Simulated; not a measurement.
# Ag6K2Tl4, PBE with spin-orbit coupling: a self-consistent calculation at fixed positions

Program: an electronic-structure code (development build), plane waves with its own PAW datasets. The cell is a known structure type with other elements put in, at an estimated volume. It was generated, and needn't be a real material.

## Input

Lengths are in Å, energies in eV and positions fractional. Keys for the starting density, mixing and convergence are left out.

```yaml
crystal:
  lattice:
    - [0.0, 4.419591, 0.0]
    - [8.372424, -2.209796, 0.0]
    - [3.808409, 0.0, -7.966606]
  atoms:
    - { symbol: Ag, position: [0.68846, 0.37692, 0.55987] }
    - { symbol: Ag, position: [0.31154, 0.62308, 0.44013] }
    - { symbol: K, position: [0.13545, 0.2709, 0.9526] }
    - { symbol: K, position: [0.86455, 0.7291, 0.0474] }
    - { symbol: Ag, position: [0.59465, 0.1893, 0.35129] }
    - { symbol: Ag, position: [0.40535, 0.8107, 0.64871] }
    - { symbol: Tl, position: [0.51514, 0.03028, 0.78714] }
    - { symbol: Tl, position: [0.48486, 0.96972, 0.21286] }
    - { symbol: Tl, position: [0.20383, 0.40766, 0.29386] }
    - { symbol: Tl, position: [0.79617, 0.59234, 0.70614] }
    - { symbol: Ag, position: [0.05605, 0.1121, 0.60162] }
    - { symbol: Ag, position: [0.94395, 0.8879, 0.39838] }
kpoints:
  mp_grid: { grid: [4, 3, 3], shift: [0.5, 0.0, 0.0] }
magnetization:
  noncollinear: true
  spin_orbit: true
scf:
  occupations: { method: gaussian, width: 0.013 }
hamiltonian:
  pseudopotentials: { kind: paw_fr }
  xc: pbe
basis:
  ecutwfc: 420
```

## Result

- Free energy: -94550.9607 eV per cell, -7879.2467 eV per atom (its zero depends on the PAW datasets)
- Energy extrapolated to zero smearing: -94550.9603 eV per cell
- Valence electrons: 184
- k-points at the start of the run: 18
- Spin: spinor wavefunctions, with every site's spin moment under 0.01 μB

Electrons near each atom are the smooth valence density's integral over a sphere (radii in Å: Ag 1.40, K 1.40, Tl 1.40). The spheres may overlap, only waves up to 11 Å⁻¹ are summed, and the values aren't ionic charges.

| Atom | Electrons |
|---|---|
| Ag 1 | 18.13 |
| Ag 2 | 18.13 |
| K 3 | 7.85 |
| K 4 | 7.85 |
| Ag 5 | 18.13 |
| Ag 6 | 18.13 |
| Tl 7 | 11.50 |
| Tl 8 | 11.50 |
| Tl 9 | 11.44 |
| Tl 10 | 11.44 |
| Ag 11 | 18.14 |
| Ag 12 | 18.14 |

Long-wave Fourier components of the smooth valence density, as its integral over the cell times exp(-iG·r), in electrons:

| h k l | d, Å | Re | Im |
|---|---|---|---|
| 0 0 1 | 7.967 | -68.5 | 0.00 |
| 0 1 0 | 7.554 | 16.1 | 0.00 |
| 0 1 1 | 7.265 | -4.36 | 0.00 |
| 0 1 -1 | 4.583 | 7.94 | 0.00 |
| 0 1 2 | 4.390 | -9.48 | 0.00 |
| 1 0 0 | 4.242 | -12.8 | 0.00 |
| 1 -1 0 | 4.242 | -12.8 | 0.00 |
| 0 2 1 | 4.181 | 10.2 | 0.00 |
| 0 0 2 | 3.983 | 0.66 | 0.00 |
| 1 0 1 | 3.948 | -0.83 | 0.00 |
| 1 -1 -1 | 3.948 | -0.83 | 0.00 |
| 0 2 0 | 3.777 | -4.55 | 0.00 |
| 0 2 2 | 3.632 | -16.2 | 0.00 |
| 1 -1 1 | 3.569 | 9.78 | 0.00 |

This state isn't known to be the ground state.
